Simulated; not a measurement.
# S4GaDyMn, r2SCAN: a self-consistent calculation at fixed positions

Program: an electronic-structure code (development build), plane waves with its own PAW datasets. The cell is a known structure type with other elements put in, then strained and with its atoms displaced. It was generated, and needn't be a real material.

## Input

Lengths are in Å, energies in eV and positions fractional. Keys for the starting density, mixing and convergence are left out.

```yaml
crystal:
  lattice:
    - [3.772764, 9.0e-05, -0.00022]
    - [-1.886304, 3.267831, -0.000356]
    - [-0.000716, -0.00175, 12.265961]
  atoms:
    - { symbol: S, position: [0.009481, 0.947734, 0.349098] }
    - { symbol: S, position: [0.311629, 0.695529, 0.098883] }
    - { symbol: Ga, position: [0.333035, 0.67581, 0.292176] }
    - { symbol: Dy, position: [0.316405, 0.636576, 0.813107] }
    - { symbol: Mn, position: [0.958226, 0.00845, 0.533438] }
    - { symbol: S, position: [0.649925, 0.238346, 0.937761] }
    - { symbol: S, position: [0.337132, 0.682326, 0.624295] }
kpoints:
  mp_grid: { grid: [6, 6, 2], shift: [0.0, 0.0, 0.5] }
magnetization:
  spin_polarized: false
scf:
  occupations: { method: fermi_dirac }
  lower_state_search: standard
hamiltonian:
  pseudopotentials: { kind: paw }
  xc: r2scan
basis:
  ecutwfc: 500
```

## Result

- Free energy: -21932.0739 eV per cell, -3133.1534 eV per atom (its zero depends on the PAW datasets)
- Energy extrapolated to zero smearing: -21931.8640 eV per cell
- Valence electrons: 72
- k-points at the start of the run: 36
- Spin: not polarised

Electrons near each atom are the smooth valence density's integral over a sphere (radii in Å: S 1.32, Ga 1.40, Dy 1.40, Mn 1.40). The spheres may overlap, only waves up to 11 Å⁻¹ are summed, and the values aren't ionic charges.

| Atom | Electrons |
|---|---|
| S 1 | 5.66 |
| S 2 | 5.04 |
| Ga 3 | 12.38 |
| Dy 4 | 18.11 |
| Mn 5 | 14.35 |
| S 6 | 5.36 |
| S 7 | 5.55 |

Long-wave Fourier components of the smooth valence density, as its integral over the cell times exp(-iG·r), in electrons:

| h k l | d, Å | Re | Im |
|---|---|---|---|
| 0 0 1 | 12.266 | -7.50 | 6.88 |
| 0 0 2 | 6.133 | -6.18 | 11.1 |
| 0 0 3 | 4.089 | -9.81 | 10.4 |
| 0 1 0 | 3.268 | -1.26 | 21.5 |
| 1 0 0 | 3.268 | -1.06 | -20.6 |
| 1 -1 0 | 3.267 | -4.15 | 25.0 |
| 0 1 -1 | 3.158 | -14.5 | 3.29 |
| 1 0 -1 | 3.158 | -15.8 | -1.53 |
| 0 1 1 | 3.158 | -13.4 | -4.81 |
| 1 -1 1 | 3.157 | -20.1 | -2.89 |
| 1 -1 -1 | 3.157 | -9.98 | -0.40 |
| 1 0 1 | 3.157 | -12.1 | -5.08 |
| 0 0 4 | 3.067 | 3.95 | -29.0 |
| 0 1 -2 | 2.884 | 22.8 | -7.37 |

This state isn't known to be the ground state.
